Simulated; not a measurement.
# O8K6Hg2, r2SCAN: a self-consistent calculation at fixed positions

Program: an electronic-structure code (development build), plane waves with its own PAW datasets. The cell is a known structure type with other elements put in, at an estimated volume. It was generated, and needn't be a real material.

## Input

Lengths are in Å, energies in eV and positions fractional. Keys for the starting density, mixing and convergence are left out.

```yaml
crystal:
  lattice:
    - [6.3623, 0.0, 0.0]
    - [-1.733672, 6.266279, 0.0]
    - [-0.850084, -1.825222, 7.267977]
  atoms:
    - { symbol: O, position: [0.0162, 0.1015, 0.2333] }
    - { symbol: O, position: [0.9838, 0.8985, 0.7667] }
    - { symbol: K, position: [0.1629, 0.768, 0.1675] }
    - { symbol: K, position: [0.8371, 0.232, 0.8325] }
    - { symbol: O, position: [0.1826, 0.5563, 0.4253] }
    - { symbol: O, position: [0.8174, 0.4437, 0.5747] }
    - { symbol: O, position: [0.7628, 0.4766, 0.147] }
    - { symbol: O, position: [0.2372, 0.5234, 0.853] }
    - { symbol: Hg, position: [0.83999, 0.29928, 0.31531] }
    - { symbol: Hg, position: [0.16001, 0.70072, 0.68469] }
    - { symbol: K, position: [0.3489, 0.2271, 0.5393] }
    - { symbol: K, position: [0.6511, 0.7729, 0.4607] }
    - { symbol: O, position: [0.5508, 0.0606, 0.2698] }
    - { symbol: O, position: [0.4492, 0.9394, 0.7302] }
    - { symbol: K, position: [0.3304, 0.226, 0.0241] }
    - { symbol: K, position: [0.6696, 0.774, 0.9759] }
kpoints:
  mp_grid: { grid: [3, 3, 3], shift: [0.5, 0.0, 0.0] }
magnetization:
  spin_polarized: false
scf:
  occupations: { method: fermi_dirac }
  lower_state_search: "off"
hamiltonian:
  pseudopotentials: { kind: paw }
  xc: r2scan
basis:
  ecutwfc: 500
```

## Result

- Free energy: -41449.0711 eV per cell, -2590.5669 eV per atom (its zero depends on the PAW datasets)
- Energy extrapolated to zero smearing: -41448.8709 eV per cell
- Valence electrons: 142
- k-points at the start of the run: 14
- Spin: not polarised

Electrons near each atom are the smooth valence density's integral over a sphere (radii in Å: O 0.95, K 1.40, Hg 1.40). The spheres may overlap, only waves up to 11 Å⁻¹ are summed, and the values aren't ionic charges.

| Atom | Electrons |
|---|---|
| O 1 | 5.57 |
| O 2 | 5.57 |
| K 3 | 7.90 |
| K 4 | 7.90 |
| O 5 | 5.55 |
| O 6 | 5.55 |
| O 7 | 5.59 |
| O 8 | 5.59 |
| Hg 9 | 19.07 |
| Hg 10 | 19.07 |
| K 11 | 7.86 |
| K 12 | 7.86 |
| O 13 | 5.56 |
| O 14 | 5.56 |
| K 15 | 7.88 |
| K 16 | 7.88 |

Long-wave Fourier components of the smooth valence density, as its integral over the cell times exp(-iG·r), in electrons:

| h k l | d, Å | Re | Im |
|---|---|---|---|
| 0 0 1 | 7.268 | -9.82 | 0.00 |
| 0 1 0 | 6.078 | -6.66 | 0.00 |
| 1 0 0 | 6.035 | 16.6 | 0.00 |
| 0 1 -1 | 5.347 | 33.3 | 0.00 |
| 1 -1 0 | 5.110 | -33.5 | 0.00 |
| 1 0 -1 | 5.108 | -26.0 | 0.00 |
| 1 -1 1 | 4.293 | 16.4 | 0.00 |
| 1 0 1 | 4.285 | 18.4 | 0.00 |
| 0 1 1 | 4.187 | -17.4 | 0.00 |
| 1 -1 -1 | 4.076 | 14.0 | 0.00 |
| 1 1 -1 | 3.764 | 20.5 | 0.00 |
| 1 1 0 | 3.759 | 6.86 | 0.00 |
| 0 0 2 | 3.634 | -20.1 | 0.00 |
| 0 1 -2 | 3.519 | -27.1 | 0.00 |

This state isn't known to be the ground state.
